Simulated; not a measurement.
# Au4Si, PBE: a self-consistent calculation at fixed positions

Program: an electronic-structure code (development build), plane waves with its own PAW datasets. The system is an isolated atom, molecule or cluster in a periodic box.

## Input

Lengths are in Å, energies in eV and positions fractional. Keys for the starting density, mixing and convergence are left out.

```yaml
crystal:
  lattice:
    - [12.435317, 0.0, 0.0]
    - [0.0, 11.660811, 0.0]
    - [0.0, 0.0, 13.219634]
  atoms:
    - { symbol: Au, position: [0.36424537, 0.611561599, 0.540456413] }
    - { symbol: Au, position: [0.465574473, 0.52515199, 0.342634807] }
    - { symbol: Si, position: [0.560279836, 0.576396311, 0.496776369] }
    - { symbol: Au, position: [0.63575463, 0.388438401, 0.454931281] }
    - { symbol: Au, position: [0.538278787, 0.468678151, 0.657365193] }
kpoints:
  mp_grid: { grid: [1, 1, 1], shift: [0.0, 0.0, 0.0] }
magnetization:
  spin_polarized: false
scf:
  occupations: { method: fermi_dirac }
  lower_state_search: "off"
hamiltonian:
  pseudopotentials: { kind: paw }
  xc: pbe
basis:
  ecutwfc: 420
```

## Result

- Free energy: -53227.4283 eV per cell, -10645.4857 eV per atom (its zero depends on the PAW datasets)
- Energy extrapolated to zero smearing: -53227.4244 eV per cell
- Valence electrons: 80
- k-points at the start of the run: 1
- Spin: not polarised

Electrons near each atom are the smooth valence density's integral over a sphere (radii in Å: Au 1.40, Si 1.40). The spheres may overlap, only waves up to 11 Å⁻¹ are summed, and the values aren't ionic charges.

| Atom | Electrons |
|---|---|
| Au 1 | 17.65 |
| Au 2 | 17.69 |
| Si 3 | 3.26 |
| Au 4 | 17.68 |
| Au 5 | 17.67 |

Long-wave Fourier components of the smooth valence density, as its integral over the cell times exp(-iG·r), in electrons:

| h k l | d, Å | Re | Im |
|---|---|---|---|
| 0 0 1 | 13.220 | -59.8 | -0.58 |
| 1 0 0 | 12.435 | -63.5 | 1.80 |
| 0 1 0 | 11.661 | -67.4 | 1.00 |
| 1 0 1 | 9.058 | 45.6 | -0.92 |
| 1 0 -1 | 9.058 | 44.8 | -1.85 |
| 0 1 1 | 8.745 | 47.9 | -0.74 |
| 0 1 -1 | 8.745 | 49.5 | -1.82 |
| 1 1 0 | 8.506 | 72.7 | -2.34 |
| 1 -1 0 | 8.506 | 36.7 | -0.69 |
| 1 1 1 | 7.153 | -54.0 | 1.72 |
| 1 1 -1 | 7.153 | -54.1 | 2.73 |
| 1 -1 1 | 7.153 | -19.2 | -0.32 |
| 1 -1 -1 | 7.153 | -23.5 | 0.52 |
| 0 0 2 | 6.610 | 18.9 | 0.96 |

This state isn't known to be the ground state.
